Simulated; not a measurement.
# HoZn2, PBE: a self-consistent calculation at fixed positions

Program: an electronic-structure code (development build), plane waves with its own PAW datasets. The cell is a known structure type with other elements put in, then strained and with its atoms displaced. It was generated, and needn't be a real material.

## Input

Lengths are in Å, energies in eV and positions fractional. Keys for the starting density, mixing and convergence are left out.

```yaml
crystal:
  lattice:
    - [4.138329, 0.132094, -0.075148]
    - [-1.954768, 3.476557, -0.021424]
    - [-0.074611, -0.067638, 3.919861]
  atoms:
    - { symbol: Ho, position: [0.989461, 0.984992, 0.991567] }
    - { symbol: Zn, position: [0.315806, 0.676521, 0.476438] }
    - { symbol: Zn, position: [0.678158, 0.317319, 0.497829] }
kpoints:
  mp_grid: { grid: [5, 5, 5], shift: [0.5, 0.5, 0.5] }
magnetization:
  spin_polarized: false
scf:
  occupations: { method: fermi_dirac }
  lower_state_search: "off"
hamiltonian:
  pseudopotentials: { kind: paw }
  xc: pbe
basis:
  ecutwfc: 420
```

## Result

- Free energy: -17955.7023 eV per cell, -5985.2341 eV per atom (its zero depends on the PAW datasets)
- Energy extrapolated to zero smearing: -17955.3600 eV per cell
- Valence electrons: 45
- k-points at the start of the run: 63
- Spin: not polarised

Electrons near each atom are the smooth valence density's integral over a sphere (radii in Å: Ho 1.40, Zn 1.40). The spheres may overlap, only waves up to 11 Å⁻¹ are summed, and the values aren't ionic charges.

| Atom | Electrons |
|---|---|
| Ho 1 | 18.95 |
| Zn 2 | 11.57 |
| Zn 3 | 11.57 |

Long-wave Fourier components of the smooth valence density, as its integral over the cell times exp(-iG·r), in electrons:

| h k l | d, Å | Re | Im |
|---|---|---|---|
| 0 0 1 | 3.916 | -3.30 | -0.71 |
| 1 0 0 | 3.669 | 7.47 | 0.87 |
| 0 1 0 | 3.536 | 7.11 | 1.27 |
| 1 -1 0 | 3.472 | 3.17 | -0.42 |
| 1 0 -1 | 2.744 | 20.3 | -0.31 |
| 0 1 -1 | 2.667 | 18.2 | 0.16 |
| 1 -1 -1 | 2.616 | 21.3 | -1.73 |
| 1 0 1 | 2.615 | 17.7 | 2.00 |
| 0 1 1 | 2.583 | 19.5 | 2.53 |
| 1 -1 1 | 2.580 | 22.7 | 1.16 |
| 1 1 0 | 2.105 | 23.0 | 2.11 |
| 2 -1 0 | 2.065 | 22.3 | 0.60 |
| 1 -2 0 | 1.994 | 21.5 | -1.39 |
| 0 0 2 | 1.958 | 21.4 | 2.97 |

This state isn't known to be the ground state.
